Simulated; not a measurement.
# Te6Cr2Ge2, r2SCAN: a self-consistent calculation at fixed positions

Program: an electronic-structure code (development build), plane waves with its own PAW datasets. The cell is strained, with displaced atoms. It was generated, and needn't be a real material.

## Input

Lengths are in Å, energies in eV and positions fractional. Keys for the starting density, mixing and convergence are left out.

```yaml
crystal:
  lattice:
    - [6.797232, -0.200279, -0.097143]
    - [-3.572063, 6.218362, 0.146721]
    - [-3.553654, 2.252975, 7.011969]
  atoms:
    - { symbol: Te, position: [0.900996, 0.693507, 0.760613] }
    - { symbol: Te, position: [0.248757, 0.417077, 0.744362] }
    - { symbol: Te, position: [0.5204, 0.078589, 0.73321] }
    - { symbol: Te, position: [0.109029, 0.265691, 0.275251] }
    - { symbol: Te, position: [0.700804, 0.511646, 0.275083] }
    - { symbol: Te, position: [0.446598, 0.915225, 0.219852] }
    - { symbol: Cr, position: [0.305307, 0.661703, 0.964668] }
    - { symbol: Cr, position: [0.664235, 0.301385, 0.009584] }
    - { symbol: Ge, position: [0.036858, 0.937871, 0.179819] }
    - { symbol: Ge, position: [0.934442, 0.051162, 0.82841] }
kpoints:
  mp_grid: { grid: [3, 3, 3], shift: [0.5, 0.0, 0.5] }
magnetization:
  spin_polarized: false
scf:
  occupations: { method: fermi_dirac, width: 0.013 }
  lower_state_search: "off"
hamiltonian:
  pseudopotentials: { kind: paw }
  xc: r2scan
basis:
  ecutwfc: 500
```

## Result

- Free energy: -57337.3087 eV per cell, -5733.7309 eV per atom (its zero depends on the PAW datasets)
- Energy extrapolated to zero smearing: -57337.3067 eV per cell
- Valence electrons: 152
- k-points at the start of the run: 14
- Spin: not polarised

Electrons near each atom are the smooth valence density's integral over a sphere (radii in Å: Te 1.40, Cr 1.40, Ge 1.40). The spheres may overlap, only waves up to 11 Å⁻¹ are summed, and the values aren't ionic charges.

| Atom | Electrons |
|---|---|
| Te 1 | 14.12 |
| Te 2 | 14.18 |
| Te 3 | 14.11 |
| Te 4 | 14.07 |
| Te 5 | 14.03 |
| Te 6 | 14.13 |
| Cr 7 | 13.07 |
| Cr 8 | 13.06 |
| Ge 9 | 12.95 |
| Ge 10 | 13.11 |

Long-wave Fourier components of the smooth valence density, as the integral over the cell of the density times exp(-iG·r), in electrons:

| h k l | d, Å | Re | Im |
|---|---|---|---|
| 0 0 1 | 6.926 | 33.9 | 2.24 |
| 1 -1 -1 | 5.901 | -0.86 | 4.75 |
| 0 1 0 | 5.811 | 5.04 | -6.45 |
| 1 0 0 | 5.569 | 4.09 | -2.88 |
| 0 1 1 | 5.339 | 3.14 | 1.09 |
| 1 -1 0 | 5.160 | 0.44 | -3.21 |
| 1 0 -1 | 5.078 | -1.17 | -2.74 |
| 1 -1 -2 | 4.030 | -7.78 | -4.15 |
| 0 1 -1 | 3.898 | 3.28 | 5.26 |
| 1 0 1 | 3.852 | -0.88 | 1.82 |
| 1 -2 -1 | 3.583 | 7.94 | 1.72 |
| 0 1 2 | 3.487 | -10.2 | -7.71 |
| 0 0 2 | 3.463 | -53.7 | 4.90 |
| 1 1 0 | 3.407 | 6.23 | 2.30 |

This state isn't known to be the ground state. Spin polarisation was switched off, and a magnetic state may lie much lower.
